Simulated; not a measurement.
# PtCoF6, PBE +U: a self-consistent calculation at fixed positions

Program: an electronic-structure code (development build), plane waves with its own PAW datasets. The cell is strained, with displaced atoms. It was generated, and needn't be a real material.

## Input

Lengths are in Å, energies in eV and positions fractional. Keys for the starting density, mixing and convergence are left out.

```yaml
crystal:
  lattice:
    - [5.161623, -0.012836, -0.034181]
    - [-2.591928, 4.428681, 0.050934]
    - [-0.024058, -2.912193, 4.421155]
  atoms:
    - { symbol: Pt, position: [0.971292, 0.954556, 0.999072] }
    - { symbol: Co, position: [0.493632, 0.995211, 0.446089] }
    - { symbol: F, position: [0.241682, 0.870075, 0.755653] }
    - { symbol: F, position: [0.856529, 0.114057, 0.787631] }
    - { symbol: F, position: [0.645312, 0.521624, 0.755947] }
    - { symbol: F, position: [0.729919, 0.063228, 0.203142] }
    - { symbol: F, position: [0.110212, 0.866828, 0.244057] }
    - { symbol: F, position: [0.356877, 0.455132, 0.218238] }
kpoints:
  mp_grid: { grid: [4, 5, 4], shift: [0.5, 0.0, 0.5] }
magnetization:
  spin_polarized: true
scf:
  occupations: { method: fermi_dirac }
hamiltonian:
  pseudopotentials: { kind: paw }
  xc: pbe
  hubbard:
    projectors: all-electron-ortho-atomic
    sites: [{ species: Co, l: d, u: 4.79, j: 0.65 }]
basis:
  ecutwfc: 420
```

## Result

- Free energy: -22491.7865 eV per cell, -2811.4733 eV per atom (its zero depends on the PAW datasets)
- Energy extrapolated to zero smearing: -22491.7865 eV per cell
- Valence electrons: 77
- k-points at the start of the run: 40
- Spin: collinear
- Total spin moment of the cell: about 3.0 μB

Electrons near each atom are the smooth valence density's integral over a sphere (radii in Å: Pt 1.40, Co 1.39, F 0.96). The spheres may overlap, only waves up to 11 Å⁻¹ are summed, and the values aren't ionic charges. The spin moments are the program's own, from other spheres that don't overlap.

| Atom | Electrons | Spin moment, μB |
|---|---|---|
| Pt 1 | 18.65 | 0.02 |
| Co 2 | 16.59 | 2.47 |
| F 3 | 6.70 | 0.02 |
| F 4 | 6.75 | 0.01 |
| F 5 | 6.93 | 0.02 |
| F 6 | 6.90 | 0.03 |
| F 7 | 6.87 | 0.03 |
| F 8 | 6.73 | 0.03 |

Eigenvalues of the Hubbard occupation matrices (spin up; spin down):

- Co 2 3d: 0.99 0.99 1.00 1.00 1.00; 0.04 0.08 0.09 0.99 1.00

Long-wave Fourier components of the smooth valence density, as the integral over the cell of the density times exp(-iG·r), in electrons:

| h k l | d, Å | Re | Im |
|---|---|---|---|
| 0 0 1 | 4.443 | 5.46 | -4.39 |
| 1 -1 0 | 4.261 | 1.29 | -1.38 |
| 1 0 0 | 4.215 | -0.42 | 2.65 |
| 0 1 -1 | 4.177 | 1.82 | 7.26 |
| 0 1 0 | 3.712 | 31.7 | 5.57 |
| 1 0 -1 | 3.706 | 31.0 | -0.19 |
| 1 -1 1 | 3.677 | 29.9 | 4.05 |
| 1 -1 -1 | 2.697 | 16.3 | -0.28 |
| 1 0 1 | 2.662 | 14.9 | 7.54 |
| 0 1 -2 | 2.641 | 13.7 | -7.38 |
| 2 -1 0 | 2.581 | 6.11 | 0.39 |
| 1 -2 1 | 2.565 | 7.21 | 1.19 |
| 1 1 -1 | 2.554 | 5.04 | 0.29 |
| 0 1 1 | 2.299 | -1.74 | -3.68 |

This state isn't known to be the ground state.
